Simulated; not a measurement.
# Sr2O6NH3, PBE: a self-consistent calculation at fixed positions

Program: an electronic-structure code (development build), plane waves with its own PAW datasets. The cell is disordered. It was generated, and needn't be a real material.

## Input

Lengths are in Å, energies in eV and positions fractional. Keys for the starting density, mixing and convergence are left out.

```yaml
crystal:
  lattice:
    - [5.5341, -0.231966, -0.175801]
    - [-0.124238, 5.192782, 0.214766]
    - [0.060762, 0.516223, 5.351789]
  atoms:
    - { symbol: Sr, position: [0.088919, 0.213096, 0.298368] }
    - { symbol: Sr, position: [0.56803, 0.980739, 0.933499] }
    - { symbol: O, position: [0.235745, 0.753433, 0.61926] }
    - { symbol: O, position: [0.608207, 0.953464, 0.439517] }
    - { symbol: O, position: [0.43076, 0.619605, 0.381607] }
    - { symbol: "N", position: [0.007331, 0.738215, 0.067058] }
    - { symbol: O, position: [0.619192, 0.324634, 0.430673] }
    - { symbol: O, position: [0.389881, 0.471233, 0.913647] }
    - { symbol: O, position: [0.685262, 0.466922, 0.094036] }
    - { symbol: H, position: [0.063133, 0.714914, 0.376215] }
    - { symbol: H, position: [0.649429, 0.662604, 0.590498] }
    - { symbol: H, position: [0.278228, 0.444242, 0.640044] }
kpoints:
  mp_grid: { grid: [3, 4, 4], shift: [0.0, 0.0, 0.0] }
magnetization:
  spin_polarized: false
scf:
  occupations: { method: fermi_dirac }
  lower_state_search: "off"
hamiltonian:
  pseudopotentials: { kind: paw }
  xc: pbe
basis:
  ecutwfc: 420
```

## Result

- Free energy: -10906.2943 eV per cell, -908.8579 eV per atom (its zero depends on the PAW datasets)
- Energy extrapolated to zero smearing: -10906.2230 eV per cell
- Valence electrons: 64
- k-points at the start of the run: 26
- Spin: not polarised

Electrons near each atom are the smooth valence density's integral over a sphere (radii in Å: Sr 1.40, O 0.95, N 1.02, H 0.66). The spheres may overlap, only waves up to 11 Å⁻¹ are summed, and the values aren't ionic charges.

| Atom | Electrons |
|---|---|
| Sr 1 | 7.96 |
| Sr 2 | 7.98 |
| O 3 | 5.35 |
| O 4 | 5.39 |
| O 5 | 5.33 |
| N 6 | 4.33 |
| O 7 | 5.32 |
| O 8 | 5.37 |
| O 9 | 5.28 |
| H 10 | 0.49 |
| H 11 | 0.41 |
| H 12 | 0.46 |

Long-wave Fourier components of the smooth valence density, as its integral over the cell times exp(-iG·r), in electrons:

| h k l | d, Å | Re | Im |
|---|---|---|---|
| 1 0 0 | 5.529 | -15.0 | -0.61 |
| 0 0 1 | 5.326 | -1.91 | -9.90 |
| 0 1 0 | 5.139 | -4.54 | 3.40 |
| 0 1 1 | 3.977 | -9.18 | 2.66 |
| 1 -1 0 | 3.891 | -2.80 | 4.42 |
| 1 0 -1 | 3.865 | -2.67 | 7.40 |
| 1 0 1 | 3.807 | 6.85 | -0.65 |
| 1 1 0 | 3.649 | 7.77 | 3.36 |
| 0 1 -1 | 3.471 | 3.05 | -2.30 |
| 1 -1 -1 | 3.326 | 4.61 | -0.28 |
| 1 1 1 | 3.139 | -12.4 | 2.80 |
| 1 -1 1 | 2.985 | 3.46 | -10.5 |
| 1 1 -1 | 2.896 | 1.47 | 3.50 |
| 2 0 0 | 2.764 | 5.15 | -12.4 |

This state isn't known to be the ground state.
